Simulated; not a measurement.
# SrGaHSi, r2SCAN: a self-consistent calculation at fixed positions

Program: an electronic-structure code (development build), plane waves with its own PAW datasets. The cell matches entry 4124020 of the Crystallography Open Database, at 1.001 times its volume per atom.

## Input

Lengths are in Å, energies in eV and positions fractional. Keys for the starting density, mixing and convergence are left out.

```yaml
crystal:
  lattice:
    - [2.09479, 3.628282, 0.0]
    - [-2.09479, 3.628282, 0.0]
    - [0.0, 0.0, 5.004269]
  atoms:
    - { symbol: Sr, position: [0.0, 0.0, 0.0] }
    - { symbol: Ga, position: [0.6667, 0.6666, 0.5494] }
    - { symbol: H, position: [0.6667, 0.6666, 0.9031] }
    - { symbol: Si, position: [0.3333, 0.3334, 0.4444] }
kpoints:
  mp_grid: { grid: [5, 5, 4], shift: [0.0, 0.0, 0.0] }
magnetization:
  spin_polarized: false
scf:
  occupations: { method: fermi_dirac }
  lower_state_search: "off"
hamiltonian:
  pseudopotentials: { kind: paw }
  xc: r2scan
basis:
  ecutwfc: 500
```

## Result

- Free energy: -8002.4081 eV per cell, -2000.6020 eV per atom (its zero depends on the PAW datasets)
- Energy extrapolated to zero smearing: -8002.4076 eV per cell
- Valence electrons: 28
- k-points at the start of the run: 33
- Spin: not polarised

Electrons near each atom are the smooth valence density's integral over a sphere (radii in Å: Sr 1.40, Ga 1.40, H 0.66, Si 1.40). The spheres may overlap, only waves up to 11 Å⁻¹ are summed, and the values aren't ionic charges.

| Atom | Electrons |
|---|---|
| Sr 1 | 8.02 |
| Ga 2 | 12.26 |
| H 3 | 0.69 |
| Si 4 | 3.35 |

Long-wave Fourier components of the smooth valence density, as its integral over the cell times exp(-iG·r), in electrons:

| h k l | d, Å | Re | Im |
|---|---|---|---|
| 0 0 1 | 5.004 | -5.19 | 3.01 |
| 0 1 0 | 3.628 | -0.71 | 7.81 |
| 1 1 0 | 3.628 | -0.70 | -7.81 |
| 1 0 0 | 3.628 | -0.70 | 7.81 |
| 0 1 1 | 2.937 | 5.89 | -7.46 |
| 0 1 -1 | 2.937 | 12.0 | -4.69 |
| 1 0 1 | 2.937 | 5.88 | -7.46 |
| 1 0 -1 | 2.937 | 12.0 | -4.69 |
| 1 1 1 | 2.937 | 12.0 | 4.69 |
| 1 1 -1 | 2.937 | 5.88 | 7.46 |
| 0 0 2 | 2.502 | 10.8 | -3.86 |
| 1 2 0 | 2.095 | 10.3 | 0.00 |
| 1 -1 0 | 2.095 | 10.3 | 0.00 |
| 2 1 0 | 2.095 | 10.3 | 0.00 |

This state isn't known to be the ground state.
